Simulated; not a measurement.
# Rb4Cu4O4, PBE: a self-consistent calculation at fixed positions

Program: an electronic-structure code (development build), plane waves with its own PAW datasets. The cell is a known structure type with other elements put in, at an estimated volume. It was generated, and needn't be a real material.

## Input

Lengths are in Å, energies in eV and positions fractional. Keys for the starting density, mixing and convergence are left out.

```yaml
crystal:
  lattice:
    - [0.0, 0.0, 5.64658683]
    - [4.8192478, -4.8192478, 2.82329292]
    - [4.8192478, 4.8192478, -2.82329292]
  atoms:
    - { symbol: Rb, position: [0.25, 0.184, 0.184] }
    - { symbol: Rb, position: [0.566, 0.184, 0.816] }
    - { symbol: Rb, position: [0.25, 0.816, 0.816] }
    - { symbol: Rb, position: [0.934, 0.816, 0.184] }
    - { symbol: Cu, position: [0.897, 0.203, 0.497] }
    - { symbol: Cu, position: [0.9, 0.497, 0.797] }
    - { symbol: Cu, position: [0.603, 0.797, 0.503] }
    - { symbol: Cu, position: [0.6, 0.503, 0.203] }
    - { symbol: O, position: [0.75, 0.18, 0.18] }
    - { symbol: O, position: [0.07, 0.18, 0.82] }
    - { symbol: O, position: [0.75, 0.82, 0.82] }
    - { symbol: O, position: [0.43, 0.82, 0.18] }
kpoints:
  mp_grid: { grid: [4, 3, 3], shift: [0.0, 0.5, 0.5] }
magnetization:
  spin_polarized: false
scf:
  occupations: { method: fermi_dirac, width: 0.09 }
hamiltonian:
  pseudopotentials: { kind: paw }
  xc: pbe
basis:
  ecutwfc: 420
```

## Result

- Free energy: -41835.8623 eV per cell, -3486.3219 eV per atom (its zero depends on the PAW datasets)
- Energy extrapolated to zero smearing: -41835.8620 eV per cell
- Valence electrons: 136
- k-points at the start of the run: 19
- Spin: not polarised

Electrons near each atom are the smooth valence density's integral over a sphere (radii in Å: Rb 1.40, Cu 1.40, O 0.95). The spheres may overlap, only waves up to 11 Å⁻¹ are summed, and the values aren't ionic charges.

| Atom | Electrons |
|---|---|
| Rb 1 | 7.57 |
| Rb 2 | 7.57 |
| Rb 3 | 7.57 |
| Rb 4 | 7.57 |
| Cu 5 | 18.15 |
| Cu 6 | 18.15 |
| Cu 7 | 18.15 |
| Cu 8 | 18.15 |
| O 9 | 5.51 |
| O 10 | 5.51 |
| O 11 | 5.51 |
| O 12 | 5.51 |

Long-wave Fourier components of the smooth valence density, as the integral over the cell of the density times exp(-iG·r), in electrons:

| h k l | d, Å | Re | Im |
|---|---|---|---|
| 0 0 1 | 6.815 | -3.23 | 0.00 |
| 0 1 0 | 6.815 | -3.23 | 0.00 |
| 1 1 -1 | 4.872 | 0.00 | 39.1 |
| 1 0 0 | 4.872 | 0.00 | 39.1 |
| 1 0 -1 | 4.872 | 0.00 | -39.1 |
| 1 1 0 | 4.872 | 0.00 | -39.1 |
| 0 1 -1 | 4.819 | -11.5 | 0.00 |
| 0 1 1 | 4.819 | -11.5 | 0.00 |
| 1 1 -2 | 3.426 | 0.00 | 9.78 |
| 1 0 -2 | 3.426 | 0.00 | -11.0 |
| 1 2 -1 | 3.426 | 0.00 | 11.0 |
| 1 0 1 | 3.426 | 0.00 | 9.78 |
| 1 2 0 | 3.426 | 0.00 | -9.78 |
| 1 -1 0 | 3.426 | 0.00 | 11.0 |

This state isn't known to be the ground state.
